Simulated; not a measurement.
# Ir, r2SCAN: a self-consistent calculation at fixed positions

Program: an electronic-structure code (development build), plane waves with its own PAW datasets. The system is an isolated atom, molecule or cluster in a periodic box.

## Input

Lengths are in Å, energies in eV and positions fractional. Keys for the starting density, mixing and convergence are left out.

```yaml
crystal:
  lattice:
    - [9.601088, 0.0, 0.0]
    - [0.0, 9.007796, 0.0]
    - [0.0, 0.0, 9.341878]
  atoms:
    - { symbol: Ir, position: [0.696169, 0.776092, 0.82938] }
kpoints:
  mp_grid: { grid: [1, 1, 1], shift: [0.0, 0.0, 0.0] }
magnetization:
  spin_polarized: false
scf:
  occupations: { method: fermi_dirac }
  lower_state_search: "off"
hamiltonian:
  pseudopotentials: { kind: paw }
  xc: r2scan
basis:
  ecutwfc: 500
```

## Result

- Free energy: -11939.5884 eV per cell, -11939.5884 eV per atom (its zero depends on the PAW datasets)
- Energy extrapolated to zero smearing: -11939.2611 eV per cell
- Valence electrons: 17
- k-points at the start of the run: 1
- Spin: not polarised

Electrons near each atom are the smooth valence density's integral over a sphere (radii in Å: Ir 1.40). The spheres may overlap, only waves up to 11 Å⁻¹ are summed, and the values aren't ionic charges.

| Atom | Electrons |
|---|---|
| Ir 1 | 15.32 |

Long-wave Fourier components of the smooth valence density, as its integral over the cell times exp(-iG·r), in electrons:

| h k l | d, Å | Re | Im |
|---|---|---|---|
| 1 0 0 | 9.601 | -5.31 | 15.1 |
| 0 0 1 | 9.342 | 7.63 | 14.0 |
| 0 1 0 | 9.008 | 2.59 | 15.7 |
| 1 0 1 | 6.696 | -14.9 | 2.41 |
| 1 0 -1 | 6.696 | 10.1 | 11.2 |
| 1 1 0 | 6.569 | -14.8 | -2.60 |
| 1 -1 0 | 6.569 | 13.1 | 7.22 |
| 0 1 1 | 6.484 | -11.8 | 9.19 |
| 0 1 -1 | 6.484 | 14.1 | 4.91 |
| 1 1 1 | 5.374 | -4.51 | -13.4 |
| 1 1 -1 | 5.374 | -8.81 | 11.1 |
| 1 -1 1 | 5.374 | -0.05 | 14.1 |
| 1 -1 -1 | 5.374 | 11.9 | -7.63 |
| 2 0 0 | 4.801 | -10.6 | -8.47 |

A later search on this cell and these settings reached a state 14 meV per atom lower, so the state above isn't the ground state.
